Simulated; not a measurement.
# Fe2Ni4S7Se, PBE +U: a self-consistent calculation at fixed positions

Program: an electronic-structure code (development build), plane waves with its own PAW datasets. The cell is a crystal's, with a point defect. It was generated, and needn't be a real material.

## Input

Lengths are in Å, energies in eV and positions fractional. Keys for the starting density, mixing and convergence are left out.

```yaml
crystal:
  lattice:
    - [0.005156, 4.69713, 4.842499]
    - [4.865391, -0.054841, 4.902497]
    - [4.655055, 4.546792, 0.155494]
  atoms:
    - { symbol: Fe, position: [0.162033, 0.112973, 0.148423], spin: 4.0 }
    - { symbol: Fe, position: [0.906351, 0.873293, 0.859009], spin: 4.0 }
    - { symbol: Ni, position: [0.531854, 0.53445, 0.456624], spin: 2.0 }
    - { symbol: Ni, position: [0.998225, 0.576002, 0.455793], spin: 2.0 }
    - { symbol: Ni, position: [0.514659, 0.475533, 0.037945], spin: 2.0 }
    - { symbol: Ni, position: [0.496937, 0.012195, 0.498162], spin: 2.0 }
    - { symbol: S, position: [0.309919, 0.254912, 0.235696] }
    - { symbol: S, position: [0.302157, 0.712259, 0.764616] }
    - { symbol: S, position: [0.260832, 0.258919, 0.717787] }
    - { symbol: S, position: [0.740266, 0.25893, 0.757621] }
    - { symbol: S, position: [0.722837, 0.240482, 0.279567] }
    - { symbol: Se, position: [0.729415, 0.790982, 0.700882] }
    - { symbol: S, position: [0.227979, 0.76712, 0.290604] }
    - { symbol: S, position: [0.751208, 0.744682, 0.257237] }
kpoints:
  mp_grid: { grid: [4, 3, 4], shift: [0.0, 0.5, 0.0] }
magnetization:
  spin_polarized: true
scf:
  occupations: { method: methfessel_paxton, width: 0.077 }
hamiltonian:
  pseudopotentials: { kind: paw }
  xc: pbe
  hubbard:
    sites:
      - { species: Fe, l: d, u_eff: 5.29 }
      - { species: Ni, l: d, u_eff: 5.32 }
    projectors: all-electron-ortho-atomic
total_charge: -1
basis:
  ecutwfc: 420
```

## Result

- Free energy: -44077.2504 eV per cell, -3148.3750 eV per atom (its zero depends on the PAW datasets)
- Energy extrapolated to zero smearing: -44077.2501 eV per cell
- Valence electrons: 163
- k-points at the start of the run: 26
- Spin: collinear
- Total spin moment of the cell: about 2.0 μB

Electrons near each atom are the smooth valence density's integral over a sphere (radii in Å: Fe 1.40, Ni 1.38, S 1.32, Se 1.40). The spheres may overlap, only waves up to 11 Å⁻¹ are summed, and the values aren't ionic charges. The spin moments are the program's own, from other spheres that don't overlap.

| Atom | Electrons | Spin moment, μB |
|---|---|---|
| Fe 1 | 16.22 | 2.81 |
| Fe 2 | 16.11 | 2.92 |
| Ni 3 | 18.14 | -1.09 |
| Ni 4 | 18.28 | -0.98 |
| Ni 5 | 18.34 | -0.97 |
| Ni 6 | 18.78 | -0.57 |
| S 7 | 5.89 | -0.07 |
| S 8 | 5.58 | -0.09 |
| S 9 | 5.46 | -0.11 |
| S 10 | 5.45 | -0.11 |
| S 11 | 5.68 | -0.03 |
| Se 12 | 15.68 | -0.02 |
| S 13 | 5.95 | -0.02 |
| S 14 | 5.91 | -0.09 |

Long-wave Fourier components of the smooth valence density, as its integral over the cell times exp(-iG·r), in electrons:

| h k l | d, Å | Re | Im |
|---|---|---|---|
| 0 1 0 | 5.587 | -7.19 | 16.9 |
| 1 1 1 | 5.499 | 15.3 | -9.29 |
| 1 0 0 | 5.499 | -18.8 | 10.2 |
| 0 0 1 | 5.266 | -20.7 | -4.41 |
| 1 1 0 | 4.790 | -8.07 | 7.16 |
| 0 1 1 | 4.750 | -12.0 | -2.38 |
| 1 0 1 | 4.645 | -10.3 | -2.30 |
| 1 2 1 | 3.453 | -13.8 | 2.06 |
| 1 -1 0 | 3.397 | 32.8 | -14.2 |
| 2 1 1 | 3.372 | -15.7 | 7.31 |
| 0 1 -1 | 3.299 | 25.6 | -23.7 |
| 1 0 -1 | 3.298 | 30.5 | -10.8 |
| 1 1 2 | 3.250 | -16.3 | 8.56 |
| 0 2 1 | 2.928 | -40.5 | 4.31 |

This state isn't known to be the ground state.
